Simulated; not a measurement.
# Sm2O2Cl2, PBE: a self-consistent calculation at fixed positions

Program: an electronic-structure code (development build), plane waves with its own PAW datasets. The cell matches entry 9009181 of the Crystallography Open Database, at 1.011 times its volume per atom.

## Input

Lengths are in Å, energies in eV and positions fractional. Keys for the starting density, mixing and convergence are left out.

```yaml
crystal:
  lattice:
    - [3.997136, 0.0, 0.0]
    - [0.0, 3.997136, 0.0]
    - [0.0, 0.0, 6.746547]
  atoms:
    - { symbol: Sm, position: [0.0, 0.5, 0.17] }
    - { symbol: Sm, position: [0.5, 0.0, 0.83] }
    - { symbol: O, position: [0.0, 0.0, 0.0] }
    - { symbol: O, position: [0.5, 0.5, 0.0] }
    - { symbol: Cl, position: [0.0, 0.5, 0.63] }
    - { symbol: Cl, position: [0.5, 0.0, 0.37] }
kpoints:
  mp_grid: { grid: [5, 5, 3], shift: [0.0, 0.0, 0.0] }
magnetization:
  spin_polarized: false
scf:
  occupations: { method: fermi_dirac }
  lower_state_search: "off"
hamiltonian:
  pseudopotentials: { kind: paw }
  xc: pbe
basis:
  ecutwfc: 420
```

## Result

- Free energy: -19786.4504 eV per cell, -3297.7417 eV per atom (its zero depends on the PAW datasets)
- Energy extrapolated to zero smearing: -19785.7286 eV per cell
- Valence electrons: 58
- k-points at the start of the run: 12
- Spin: not polarised

Electrons near each atom are the smooth valence density's integral over a sphere (radii in Å: Sm 1.40, O 0.95, Cl 1.28). The spheres may overlap, only waves up to 11 Å⁻¹ are summed, and the values aren't ionic charges.

| Atom | Electrons |
|---|---|
| Sm 1 | 13.72 |
| Sm 2 | 13.72 |
| O 3 | 5.70 |
| O 4 | 5.70 |
| Cl 5 | 6.24 |
| Cl 6 | 6.24 |

Long-wave Fourier components of the smooth valence density, as its integral over the cell times exp(-iG·r), in electrons:

| h k l | d, Å | Re | Im |
|---|---|---|---|
| 0 0 1 | 6.747 | 16.3 | 0.00 |
| 0 1 1 | 3.439 | 0.00 | 10.9 |
| 0 1 -1 | 3.439 | 0.00 | -10.9 |
| 1 0 1 | 3.439 | 0.00 | -10.9 |
| 1 0 -1 | 3.439 | 0.00 | 10.9 |
| 0 0 2 | 3.373 | -1.02 | 0.00 |
| 1 1 0 | 2.826 | -14.0 | 0.00 |
| 1 -1 0 | 2.826 | -14.0 | 0.00 |
| 1 1 1 | 2.607 | 4.84 | 0.00 |
| 1 1 -1 | 2.607 | 4.84 | 0.00 |
| 1 -1 1 | 2.607 | 4.84 | 0.00 |
| 1 -1 -1 | 2.607 | 4.84 | 0.00 |
| 0 1 2 | 2.578 | 0.00 | 17.9 |
| 0 1 -2 | 2.578 | 0.00 | -17.9 |

This state isn't known to be the ground state.
